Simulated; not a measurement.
# Pt2Sn2Hf2, PBE: a self-consistent calculation at fixed positions

Program: an electronic-structure code (development build), plane waves with its own PAW datasets. The cell is strained, with displaced atoms. It was generated, and needn't be a real material.

## Input

Lengths are in Å, energies in eV and positions fractional. Keys for the starting density, mixing and convergence are left out.

```yaml
crystal:
  lattice:
    - [-6.213265, 3.14131, 3.121823]
    - [3.111391, -0.007224, 3.138564]
    - [3.104835, 3.138384, -0.000668]
  atoms:
    - { symbol: Pt, position: [0.258712, 0.783669, 0.715823] }
    - { symbol: Pt, position: [0.762568, 0.224078, 0.295041] }
    - { symbol: Sn, position: [0.012727, 0.054626, 0.95806] }
    - { symbol: Sn, position: [0.527569, 0.466656, 0.53912] }
    - { symbol: Hf, position: [0.103295, 0.351942, 0.345493] }
    - { symbol: Hf, position: [0.606592, 0.83658, 0.897503] }
kpoints:
  mp_grid: { grid: [3, 5, 5], shift: [0.0, 0.0, 0.0] }
magnetization:
  spin_polarized: false
scf:
  occupations: { method: fermi_dirac }
  lower_state_search: "off"
hamiltonian:
  pseudopotentials: { kind: paw }
  xc: pbe
basis:
  ecutwfc: 420
```

## Result

- Free energy: -68536.5389 eV per cell, -11422.7565 eV per atom (its zero depends on the PAW datasets)
- Energy extrapolated to zero smearing: -68536.4827 eV per cell
- Valence electrons: 116
- k-points at the start of the run: 38
- Spin: not polarised

Electrons near each atom are the smooth valence density's integral over a sphere (radii in Å: Pt 1.40, Sn 1.40, Hf 1.40). The spheres may overlap, only waves up to 11 Å⁻¹ are summed, and the values aren't ionic charges.

| Atom | Electrons |
|---|---|
| Pt 1 | 17.11 |
| Pt 2 | 17.16 |
| Sn 3 | 12.65 |
| Sn 4 | 12.62 |
| Hf 5 | 24.47 |
| Hf 6 | 24.42 |

Long-wave Fourier components of the smooth valence density, as the integral over the cell of the density times exp(-iG·r), in electrons:

| h k l | d, Å | Re | Im |
|---|---|---|---|
| 1 0 0 | 7.213 | 0.85 | 1.51 |
| 0 1 0 | 3.784 | 2.94 | -4.34 |
| 0 0 1 | 3.784 | -1.78 | 0.65 |
| 1 -1 -1 | 3.754 | -1.30 | 4.49 |
| 1 -1 0 | 3.620 | -4.26 | 38.6 |
| 1 0 -1 | 3.610 | -10.2 | 36.3 |
| 0 1 1 | 3.609 | -14.6 | 37.9 |
| 2 0 0 | 3.607 | 2.93 | -38.7 |
| 1 0 1 | 3.141 | 2.86 | -9.40 |
| 1 1 0 | 3.135 | 4.30 | -16.6 |
| 2 -1 -1 | 3.107 | 3.25 | -6.27 |
| 1 1 1 | 2.874 | -5.32 | 2.39 |
| 2 -1 0 | 2.872 | -4.98 | 7.61 |
| 2 0 -1 | 2.862 | 7.94 | -5.38 |

This state isn't known to be the ground state.
